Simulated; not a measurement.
# Cl10Sb2, PBE: a self-consistent calculation at fixed positions

Program: an electronic-structure code (development build), plane waves with its own PAW datasets. The cell is strained, with displaced atoms. It was generated, and needn't be a real material.

## Input

Lengths are in Å, energies in eV and positions fractional. Keys for the starting density, mixing and convergence are left out.

```yaml
crystal:
  lattice:
    - [3.618468, 6.277449, 0.343137]
    - [-3.811297, 6.388779, 0.101529]
    - [0.258382, 0.274552, 7.988552]
  atoms:
    - { symbol: Cl, position: [0.35434, 0.331715, 0.57998] }
    - { symbol: Cl, position: [0.709947, 0.667628, 0.017734] }
    - { symbol: Cl, position: [0.369132, 0.321118, 0.950307] }
    - { symbol: Cl, position: [0.681792, 0.667025, 0.461808] }
    - { symbol: Sb, position: [0.365687, 0.272527, 0.241144] }
    - { symbol: Sb, position: [0.627401, 0.6758, 0.74659] }
    - { symbol: Cl, position: [0.156484, 0.204376, 0.2373] }
    - { symbol: Cl, position: [0.807498, 0.329673, 0.739474] }
    - { symbol: Cl, position: [0.689375, 0.113186, 0.272919] }
    - { symbol: Cl, position: [0.917703, 0.807938, 0.71859] }
    - { symbol: Cl, position: [0.134213, 0.691056, 0.254075] }
    - { symbol: Cl, position: [0.34041, 0.833583, 0.75311] }
kpoints:
  mp_grid: { grid: [3, 3, 3], shift: [0.0, 0.0, 0.5] }
magnetization:
  spin_polarized: false
scf:
  occupations: { method: fermi_dirac }
  lower_state_search: "off"
hamiltonian:
  pseudopotentials: { kind: paw }
  xc: pbe
basis:
  ecutwfc: 420
```

## Result

- Free energy: -23761.1650 eV per cell, -1980.0971 eV per atom (its zero depends on the PAW datasets)
- Energy extrapolated to zero smearing: -23761.1612 eV per cell
- Valence electrons: 100
- k-points at the start of the run: 14
- Spin: not polarised

Electrons near each atom are the smooth valence density's integral over a sphere (radii in Å: Cl 1.28, Sb 1.40). The spheres may overlap, only waves up to 11 Å⁻¹ are summed, and the values aren't ionic charges.

| Atom | Electrons |
|---|---|
| Cl 1 | 6.12 |
| Cl 2 | 6.25 |
| Cl 3 | 6.22 |
| Cl 4 | 6.28 |
| Sb 5 | 14.07 |
| Sb 6 | 14.11 |
| Cl 7 | 6.82 |
| Cl 8 | 6.26 |
| Cl 9 | 6.35 |
| Cl 10 | 6.11 |
| Cl 11 | 6.09 |
| Cl 12 | 6.83 |

Long-wave Fourier components of the smooth valence density, as the integral over the cell of the density times exp(-iG·r), in electrons:

| h k l | d, Å | Re | Im |
|---|---|---|---|
| 0 0 1 | 7.961 | -1.14 | 2.94 |
| 0 1 0 | 6.491 | -13.1 | 0.24 |
| 1 1 0 | 6.319 | -18.2 | 2.70 |
| 1 0 0 | 6.304 | -19.7 | 1.46 |
| 1 0 1 | 5.179 | -20.0 | -5.48 |
| 1 1 1 | 5.130 | 22.4 | 7.19 |
| 0 1 -1 | 5.085 | 24.6 | 4.36 |
| 0 1 1 | 4.978 | -25.3 | -8.05 |
| 1 1 -1 | 4.787 | -25.2 | -7.75 |
| 1 0 -1 | 4.735 | 18.0 | 1.09 |
| 0 0 2 | 3.980 | -32.7 | -3.25 |
| 1 2 0 | 3.717 | 27.1 | 8.70 |
| 1 -1 0 | 3.708 | 25.9 | -7.59 |
| 2 1 0 | 3.611 | 27.6 | 5.14 |

This state isn't known to be the ground state.
